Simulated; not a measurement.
# Ba4Mg16Si12, PBE: a self-consistent calculation at fixed positions

Program: an electronic-structure code (development build), plane waves with its own PAW datasets. The cell is a slab in vacuum. It was generated, and needn't be a real material.

## Input

Lengths are in Å, energies in eV and positions fractional. Keys for the starting density, mixing and convergence are left out.

```yaml
crystal:
  lattice:
    - [4.594852, 0.0, 0.0]
    - [0.154565, 8.528673, 0.0]
    - [0.0, 0.0, 33.43411147]
  atoms:
    - { symbol: Ba, position: [0.995978, 0.041521, 0.32289194] }
    - { symbol: Ba, position: [0.081349, 0.963877, 0.4635328] }
    - { symbol: Ba, position: [0.024277, 0.04281, 0.59634394] }
    - { symbol: Ba, position: [0.009174, 0.016992, 0.73164546] }
    - { symbol: Mg, position: [0.496264, 0.268543, 0.32485114] }
    - { symbol: Mg, position: [0.590349, 0.328856, 0.46666893] }
    - { symbol: Mg, position: [0.506808, 0.341318, 0.60005755] }
    - { symbol: Mg, position: [0.545362, 0.316663, 0.73107426] }
    - { symbol: Mg, position: [0.015089, 0.318658, 0.25775589] }
    - { symbol: Mg, position: [0.024501, 0.36178, 0.39532418] }
    - { symbol: Mg, position: [0.994341, 0.319053, 0.52516474] }
    - { symbol: Mg, position: [0.008556, 0.353624, 0.66908846] }
    - { symbol: Mg, position: [0.496441, 0.67149, 0.33245411] }
    - { symbol: Mg, position: [0.552112, 0.709679, 0.46706752] }
    - { symbol: Mg, position: [0.595332, 0.706157, 0.60385119] }
    - { symbol: Mg, position: [0.505731, 0.712213, 0.74576863] }
    - { symbol: Mg, position: [0.999993, 0.687375, 0.2666629] }
    - { symbol: Mg, position: [0.97291, 0.643994, 0.38555644] }
    - { symbol: Mg, position: [0.935037, 0.697712, 0.52154842] }
    - { symbol: Mg, position: [0.057861, 0.676709, 0.67590289] }
    - { symbol: Si, position: [0.990991, 0.523776, 0.3265161] }
    - { symbol: Si, position: [0.997927, 0.520949, 0.46510754] }
    - { symbol: Si, position: [0.973734, 0.513591, 0.60947299] }
    - { symbol: Si, position: [0.041374, 0.52085, 0.73333475] }
    - { symbol: Si, position: [0.49728, 0.174605, 0.2733] }
    - { symbol: Si, position: [0.537769, 0.130277, 0.39197228] }
    - { symbol: Si, position: [0.505981, 0.173854, 0.52694818] }
    - { symbol: Si, position: [0.550051, 0.160518, 0.6682034] }
    - { symbol: Si, position: [0.574049, 0.859494, 0.25423137] }
    - { symbol: Si, position: [0.544935, 0.887265, 0.39394325] }
    - { symbol: Si, position: [0.506035, 0.828766, 0.53457312] }
    - { symbol: Si, position: [0.491719, 0.863893, 0.66785739] }
kpoints:
  mp_grid: { grid: [4, 2, 1], shift: [0.5, 0.5, 0.0] }
magnetization:
  spin_polarized: false
scf:
  occupations: { method: cold, width: 0.1755 }
  lower_state_search: "off"
hamiltonian:
  pseudopotentials: { kind: paw }
  xc: pbe
efield:
  axis: 3
  dipole_correction: true
  amplitude: -0.01
basis:
  ecutwfc: 420
```

## Result

- Free energy: -62201.2851 eV per cell, -1943.7902 eV per atom (its zero depends on the PAW datasets)
- Energy extrapolated to zero smearing: -62201.2664 eV per cell
- Valence electrons: 248
- k-points at the start of the run: 4
- Spin: not polarised

Electrons near each atom are the smooth valence density's integral over a sphere (radii in Å: Ba 1.40, Mg 1.40, Si 1.40). The spheres may overlap, only waves up to 11 Å⁻¹ are summed, and the values aren't ionic charges.

| Atom | Electrons |
|---|---|
| Ba 1 | 7.50 |
| Ba 2 | 7.46 |
| Ba 3 | 7.39 |
| Ba 4 | 7.41 |
| Mg 5 | 9.59 |
| Mg 6 | 9.08 |
| Mg 7 | 8.98 |
| Mg 8 | 8.96 |
| Mg 9 | 8.90 |
| Mg 10 | 8.98 |
| Mg 11 | 9.07 |
| Mg 12 | 9.17 |
| Mg 13 | 9.01 |
| Mg 14 | 9.18 |
| Mg 15 | 9.14 |
| Mg 16 | 8.83 |
| Mg 17 | 9.04 |
| Mg 18 | 9.22 |
| Mg 19 | 9.29 |
| Mg 20 | 9.19 |
| Si 21 | 3.49 |
| Si 22 | 3.42 |
| Si 23 | 3.36 |
| Si 24 | 3.24 |
| Si 25 | 3.62 |
| Si 26 | 3.50 |
| Si 27 | 3.27 |
| Si 28 | 3.30 |
| Si 29 | 2.96 |
| Si 30 | 3.47 |
| Si 31 | 3.36 |
| Si 32 | 3.25 |

Long-wave Fourier components of the smooth valence density, as the integral over the cell of the density times exp(-iG·r), in electrons:

| h k l | d, Å | Re | Im |
|---|---|---|---|
| 0 0 1 | 33.434 | -143 | 0.14 |
| 0 0 2 | 16.717 | -22.0 | 3.15 |
| 0 0 3 | 11.145 | 46.6 | -3.77 |
| 0 1 0 | 8.529 | -26.7 | 0.47 |
| 0 0 4 | 8.358 | 23.3 | -1.52 |
| 0 1 1 | 8.264 | 13.9 | -0.77 |
| 0 1 -1 | 8.264 | 19.0 | -0.70 |
| 0 1 2 | 7.597 | -0.69 | 2.24 |
| 0 1 -2 | 7.597 | 3.27 | 3.41 |
| 0 1 3 | 6.773 | -1.56 | -2.50 |
| 0 1 -3 | 6.773 | -13.2 | -7.62 |
| 0 0 5 | 6.687 | -34.7 | 3.43 |
| 0 1 4 | 5.970 | 0.17 | -2.39 |
| 0 1 -4 | 5.970 | 5.19 | 7.34 |

This state isn't known to be the ground state.
